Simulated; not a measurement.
# LiAgSn2Sb2, a composed functional: a self-consistent calculation at fixed positions

Program: an electronic-structure code (development build), plane waves with its own PAW datasets. The cell is a stack of two films. It was generated, and needn't be a real material.

## Input

Lengths are in Å, energies in eV and positions fractional. Keys for the starting density, mixing and convergence are left out.

```yaml
crystal:
  lattice:
    - [3.298953, 0.001354, -0.009967]
    - [0.001354, 3.318467, 0.00114]
    - [-0.034417, 0.003937, 11.411814]
  atoms:
    - { symbol: Li, position: [0.972862, 0.061528, 0.069539] }
    - { symbol: Ag, position: [0.573964, 0.495183, 0.182272] }
    - { symbol: Sn, position: [0.095372, 0.814485, 0.351254] }
    - { symbol: Sn, position: [0.126383, 0.82871, 0.725854] }
    - { symbol: Sb, position: [0.638326, 0.380976, 0.540696] }
    - { symbol: Sb, position: [0.611079, 0.325487, 0.878064] }
kpoints:
  mp_grid: { grid: [6, 5, 2], shift: [0.5, 0.5, 0.0] }
magnetization:
  spin_polarized: false
scf:
  occupations: { method: fermi_dirac, width: 0.0355 }
  lower_state_search: "off"
hamiltonian:
  pseudopotentials: { kind: paw }
  xc: { exchange: r2scan, correlation: pbesol }
basis:
  ecutwfc: 500
```

## Result

- Free energy: -32927.7625 eV per cell, -5487.9604 eV per atom (its zero depends on the PAW datasets)
- Energy extrapolated to zero smearing: -32927.7559 eV per cell
- Valence electrons: 80
- k-points at the start of the run: 30
- Spin: not polarised

Electrons near each atom are the smooth valence density's integral over a sphere (radii in Å: Li 1.40, Ag 1.40, Sn 1.40, Sb 1.40). The spheres may overlap, only waves up to 11 Å⁻¹ are summed, and the values aren't ionic charges.

| Atom | Electrons |
|---|---|
| Li 1 | 2.90 |
| Ag 2 | 18.15 |
| Sn 3 | 12.26 |
| Sn 4 | 12.36 |
| Sb 5 | 13.13 |
| Sb 6 | 13.25 |

Long-wave Fourier components of the smooth valence density, as its integral over the cell times exp(-iG·r), in electrons:

| h k l | d, Å | Re | Im |
|---|---|---|---|
| 0 0 1 | 11.412 | -3.31 | -1.95 |
| 0 0 2 | 5.706 | -12.6 | -0.41 |
| 0 0 3 | 3.804 | -14.6 | 5.40 |
| 0 1 0 | 3.318 | -15.5 | -0.40 |
| 1 0 0 | 3.299 | -10.2 | 8.66 |
| 0 1 1 | 3.187 | 2.63 | 1.37 |
| 0 1 -1 | 3.186 | -8.52 | -14.4 |
| 1 0 -1 | 3.174 | -9.33 | 0.32 |
| 1 0 1 | 3.164 | -5.89 | 7.66 |
| 0 1 2 | 2.869 | -1.77 | -5.33 |
| 0 1 -2 | 2.868 | -0.11 | -23.2 |
| 1 0 -2 | 2.863 | -8.47 | 1.56 |
| 0 0 4 | 2.853 | -6.03 | 3.80 |
| 1 0 2 | 2.849 | 0.77 | 16.5 |

This state isn't known to be the ground state.
